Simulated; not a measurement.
# W2Sb4, r2SCANh: a self-consistent calculation at fixed positions

Program: an electronic-structure code (development build), plane waves with its own PAW datasets. The cell is a known structure type with other elements put in, at an estimated volume. It was generated, and needn't be a real material.

## Input

Lengths are in Å, energies in eV and positions fractional. Keys for the starting density, mixing and convergence are left out.

```yaml
crystal:
  lattice:
    - [1.675418, 2.901908, 0.0]
    - [-1.675418, 2.901908, 0.0]
    - [0.0, 0.0, 13.30886]
  atoms:
    - { symbol: W, position: [0.33333, 0.33334, 0.25] }
    - { symbol: W, position: [0.66666, 0.66667, 0.75] }
    - { symbol: Sb, position: [0.33333, 0.33334, 0.621] }
    - { symbol: Sb, position: [0.66666, 0.66667, 0.121] }
    - { symbol: Sb, position: [0.33333, 0.33334, 0.879] }
    - { symbol: Sb, position: [0.66667, 0.66667, 0.379] }
kpoints:
  mp_grid: { grid: [4, 4, 1], shift: [0, 0, 0] }
magnetization:
  spin_polarized: false
scf:
  occupations: { method: gaussian, width: 0.0143 }
hamiltonian:
  pseudopotentials: { kind: paw }
  xc: r2scanh
basis:
  ecutwfc: 500
```

## Result

The hybrid ran on the mesh above. Its free energy and density were then corrected to a 6×6×2 mesh, by adding the change that an r2SCAN run showed between the two meshes.

- Free energy: -46782.7124 eV per cell, -7797.1187 eV per atom (its zero depends on the PAW datasets)
- Valence electrons: 88
- k-points at the start of the run: 4
- Spin: not polarised

Electrons near each atom are the smooth valence density's integral over a sphere (radii in Å: W 1.40, Sb 1.40). The spheres may overlap, only waves up to 11 Å⁻¹ are summed, and the values aren't ionic charges.

| Atom | Electrons |
|---|---|
| W 1 | 12.88 |
| W 2 | 12.88 |
| Sb 3 | 13.42 |
| Sb 4 | 13.42 |
| Sb 5 | 13.42 |
| Sb 6 | 13.42 |

Long-wave Fourier components of the smooth valence density, as its integral over the cell times exp(-iG·r), in electrons:

| h k l | d, Å | Re | Im |
|---|---|---|---|
| 0 0 2 | 6.654 | -21.6 | 0.00 |
| 0 0 4 | 3.327 | -21.8 | 0.00 |
| 0 1 0 | 2.902 | -24.6 | 0.00 |
| 1 0 0 | 2.902 | -24.6 | 0.00 |
| 1 1 0 | 2.902 | -24.6 | 0.00 |
| 0 1 1 | 2.835 | 8.17 | 0.00 |
| 0 1 -1 | 2.835 | -8.17 | 0.00 |
| 1 0 1 | 2.835 | 8.17 | 0.00 |
| 1 0 -1 | 2.835 | -8.17 | 0.00 |
| 1 1 1 | 2.835 | -8.17 | 0.00 |
| 1 1 -1 | 2.835 | 8.17 | 0.00 |
| 0 1 2 | 2.660 | 5.47 | 0.00 |
| 0 1 -2 | 2.660 | 5.47 | 0.00 |
| 1 0 2 | 2.660 | 5.47 | 0.00 |

This state isn't known to be the ground state.
